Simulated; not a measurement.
# O4Ni4, PBE: a self-consistent calculation at fixed positions

Program: an electronic-structure code (development build), plane waves with its own PAW datasets. The cell is strained, with displaced atoms. It was generated, and needn't be a real material.

## Input

Lengths are in Å, energies in eV and positions fractional. Keys for the starting density, mixing and convergence are left out.

```yaml
crystal:
  lattice:
    - [0.052449, -0.007475, 4.146833]
    - [4.030008, -0.006195, 0.052449]
    - [2.035033, 4.050134, 2.092165]
  atoms:
    - { symbol: O, position: [0.242058, 0.251846, 0.501093] }
    - { symbol: O, position: [0.757954, 0.75848, 0.490441] }
    - { symbol: O, position: [0.491427, 0.996895, 0.005999] }
    - { symbol: O, position: [0.004174, 0.500974, 0.997773] }
    - { symbol: Ni, position: [0.002455, 0.012342, 0.994499] }
    - { symbol: Ni, position: [0.496361, 0.505098, 0.0002] }
    - { symbol: Ni, position: [0.748869, 0.246684, 0.498546] }
    - { symbol: Ni, position: [0.237212, 0.741035, 0.505623] }
kpoints:
  mp_grid: { grid: [5, 5, 5], shift: [0.5, 0.5, 0.5] }
magnetization:
  spin_polarized: false
scf:
  occupations: { method: fermi_dirac }
  lower_state_search: "off"
hamiltonian:
  pseudopotentials: { kind: paw }
  xc: pbe
total_charge: 2
basis:
  ecutwfc: 420
```

## Result

- Free energy: -25653.1807 eV per cell, -3206.6476 eV per atom (its zero depends on the PAW datasets)
- Energy extrapolated to zero smearing: -25653.0388 eV per cell
- Valence electrons: 94
- k-points at the start of the run: 63
- Spin: not polarised

Electrons near each atom are the smooth valence density's integral over a sphere (radii in Å: O 0.95, Ni 1.38). The spheres may overlap, only waves up to 11 Å⁻¹ are summed, and the values aren't ionic charges.

| Atom | Electrons |
|---|---|
| O 1 | 5.57 |
| O 2 | 5.56 |
| O 3 | 5.56 |
| O 4 | 5.57 |
| Ni 5 | 17.71 |
| Ni 6 | 17.62 |
| Ni 7 | 17.63 |
| Ni 8 | 17.71 |

Long-wave Fourier components of the smooth valence density, as its integral over the cell times exp(-iG·r), in electrons:

| h k l | d, Å | Re | Im |
|---|---|---|---|
| 0 0 1 | 4.057 | 0.01 | 0.51 |
| 1 0 0 | 3.697 | 1.56 | -0.90 |
| 1 0 1 | 3.686 | -0.59 | -0.20 |
| 0 1 0 | 3.613 | -0.35 | -0.56 |
| 0 1 1 | 3.604 | -0.01 | -0.27 |
| 1 1 1 | 2.927 | 0.05 | -2.89 |
| 1 -1 0 | 2.853 | -0.05 | 1.62 |
| 1 1 0 | 2.379 | 32.8 | 0.83 |
| 1 1 2 | 2.369 | 32.8 | 0.78 |
| 1 -1 -1 | 2.334 | 32.6 | 1.24 |
| 1 -1 1 | 2.333 | 32.6 | 1.19 |
| 1 0 -1 | 2.269 | -1.94 | -1.38 |
| 1 0 2 | 2.261 | -0.30 | 0.45 |
| 0 1 -1 | 2.249 | 0.47 | -0.59 |

This state isn't known to be the ground state.
